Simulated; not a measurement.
# La2PdO4, PBE +U with spin-orbit coupling: a self-consistent calculation at fixed positions

Program: an electronic-structure code (development build), plane waves with its own PAW datasets. The cell is strained, with displaced atoms. It was generated, and needn't be a real material.

## Input

Lengths are in Å, energies in eV and positions fractional. Keys for the starting density, mixing and convergence are left out.

```yaml
crystal:
  lattice:
    - [0.097423, 4.01076, 0.116246]
    - [4.112226, 0.097423, 0.065403]
    - [2.003051, 1.873201, -6.243797]
  atoms:
    - { symbol: La, position: [0.388229, 0.364281, 0.297166] }
    - { symbol: La, position: [0.642801, 0.68207, 0.681472] }
    - { symbol: Pd, position: [0.993611, 0.004442, 0.98849], spin: 1, spin_axis: [0.29372, 0.27468, -0.91557] }
    - { symbol: O, position: [0.515619, 0.98136, 0.012069] }
    - { symbol: O, position: [0.002262, 0.527845, 0.00193] }
    - { symbol: O, position: [0.737288, 0.228441, 0.503972] }
    - { symbol: O, position: [0.252402, 0.731609, 0.501305] }
kpoints:
  mp_grid: { grid: [5, 5, 3], shift: [0.5, 0.5, 0.0] }
magnetization:
  noncollinear: true
  spin_orbit: true
scf:
  occupations: { method: fermi_dirac }
hamiltonian:
  pseudopotentials: { kind: paw_fr }
  xc: pbe
  hubbard:
    projectors: all-electron-ortho-atomic
    sites: [{ species: Pd, l: d, u_eff: 1.24 }]
basis:
  ecutwfc: 420
```

## Result

- Free energy: -21762.2800 eV per cell, -3108.8971 eV per atom (its zero depends on the PAW datasets)
- Energy extrapolated to zero smearing: -21762.2602 eV per cell
- Valence electrons: 64
- k-points at the start of the run: 75
- Spin: spinor wavefunctions, with every site's spin moment under 0.01 μB

Electrons near each atom are the smooth valence density's integral over a sphere (radii in Å: La 1.40, Pd 1.40, O 0.95). The spheres may overlap, only waves up to 11 Å⁻¹ are summed, and the values aren't ionic charges.

| Atom | Electrons |
|---|---|
| La 1 | 8.34 |
| La 2 | 8.39 |
| Pd 3 | 17.67 |
| O 4 | 5.68 |
| O 5 | 5.65 |
| O 6 | 5.75 |
| O 7 | 5.74 |

Eigenvalues of the Hubbard occupation matrices (spin and orbital together):

- Pd 3 4d: 0.50 0.51 0.93 0.93 0.97 0.97 0.98 0.98 0.98 0.98

Long-wave Fourier components of the smooth valence density, as its integral over the cell times exp(-iG·r), in electrons:

| h k l | d, Å | Re | Im |
|---|---|---|---|
| 0 0 1 | 6.325 | 9.91 | 0.47 |
| 0 1 0 | 3.941 | 7.50 | 2.05 |
| 1 0 0 | 3.880 | 5.06 | 1.72 |
| 0 1 1 | 3.873 | 6.76 | 2.30 |
| 1 0 1 | 3.756 | 9.01 | 2.41 |
| 0 0 2 | 3.162 | 23.9 | -0.32 |
| 1 0 -1 | 2.988 | 19.4 | -1.49 |
| 0 1 -1 | 2.987 | 19.0 | -1.25 |
| 1 1 1 | 2.936 | 1.32 | -0.54 |
| 0 1 2 | 2.899 | 18.5 | 1.95 |
| 1 0 2 | 2.825 | 17.9 | 3.19 |
| 1 -1 0 | 2.802 | 0.92 | 2.15 |
| 1 1 0 | 2.729 | 9.37 | 2.55 |
| 1 1 2 | 2.601 | 7.39 | 4.37 |

This state isn't known to be the ground state.
